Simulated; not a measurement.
# KMgP3, r2SCAN0: a self-consistent calculation at fixed positions

Program: an electronic-structure code (development build), plane waves with its own PAW datasets. The cell is a known structure type with other elements put in, at an estimated volume. It was generated, and needn't be a real material.

## Input

Lengths are in Å, energies in eV and positions fractional. Keys for the starting density, mixing and convergence are left out.

```yaml
crystal:
  lattice:
    - [4.334079, 0.0, 0.0]
    - [0.0, 4.334079, 0.0]
    - [0.0, 0.0, 4.334079]
  atoms:
    - { symbol: K, position: [0.5, 0.5, 0.5] }
    - { symbol: Mg, position: [0.0, 0.0, 0.0] }
    - { symbol: P, position: [0.5, 0.0, 0.0] }
    - { symbol: P, position: [0.0, 0.5, 0.0] }
    - { symbol: P, position: [0.0, 0.0, 0.5] }
kpoints:
  mp_grid: { grid: [3, 3, 3], shift: [0, 0, 0] }
magnetization:
  spin_polarized: false
scf:
  occupations: { method: fermi_dirac }
hamiltonian:
  pseudopotentials: { kind: paw }
  xc: r2scan0
basis:
  ecutwfc: 500
```

## Result

The hybrid ran on the mesh above. Its free energy and density were then corrected to a 4×4×4 mesh, by adding the change that an r2SCAN run showed between the two meshes.

- Free energy: -5739.3965 eV per cell, -1147.8793 eV per atom (its zero depends on the PAW datasets)
- Valence electrons: 34
- k-points at the start of the run: 4
- Spin: not polarised

Electrons near each atom are the smooth valence density's integral over a sphere (radii in Å: K 1.40, Mg 1.40, P 1.39). The spheres may overlap, only waves up to 11 Å⁻¹ are summed, and the values aren't ionic charges.

| Atom | Electrons |
|---|---|
| K 1 | 8.03 |
| Mg 2 | 10.85 |
| P 3 | 4.49 |
| P 4 | 4.49 |
| P 5 | 4.49 |

Long-wave Fourier components of the smooth valence density, as its integral over the cell times exp(-iG·r), in electrons:

| h k l | d, Å | Re | Im |
|---|---|---|---|
| 0 0 1 | 4.334 | 4.83 | 0.00 |
| 0 1 0 | 4.334 | 4.83 | 0.00 |
| 1 0 0 | 4.334 | 4.83 | 0.00 |
| 0 1 1 | 3.065 | 10.6 | 0.00 |
| 0 1 -1 | 3.065 | 10.6 | 0.00 |
| 1 0 1 | 3.065 | 10.6 | 0.00 |
| 1 0 -1 | 3.065 | 10.6 | 0.00 |
| 1 1 0 | 3.065 | 10.6 | 0.00 |
| 1 -1 0 | 3.065 | 10.6 | 0.00 |
| 1 1 1 | 2.502 | -0.72 | 0.00 |
| 1 1 -1 | 2.502 | -0.72 | 0.00 |
| 1 -1 1 | 2.502 | -0.72 | 0.00 |
| 1 -1 -1 | 2.502 | -0.72 | 0.00 |
| 0 0 2 | 2.167 | 10.9 | 0.00 |

This state isn't known to be the ground state.
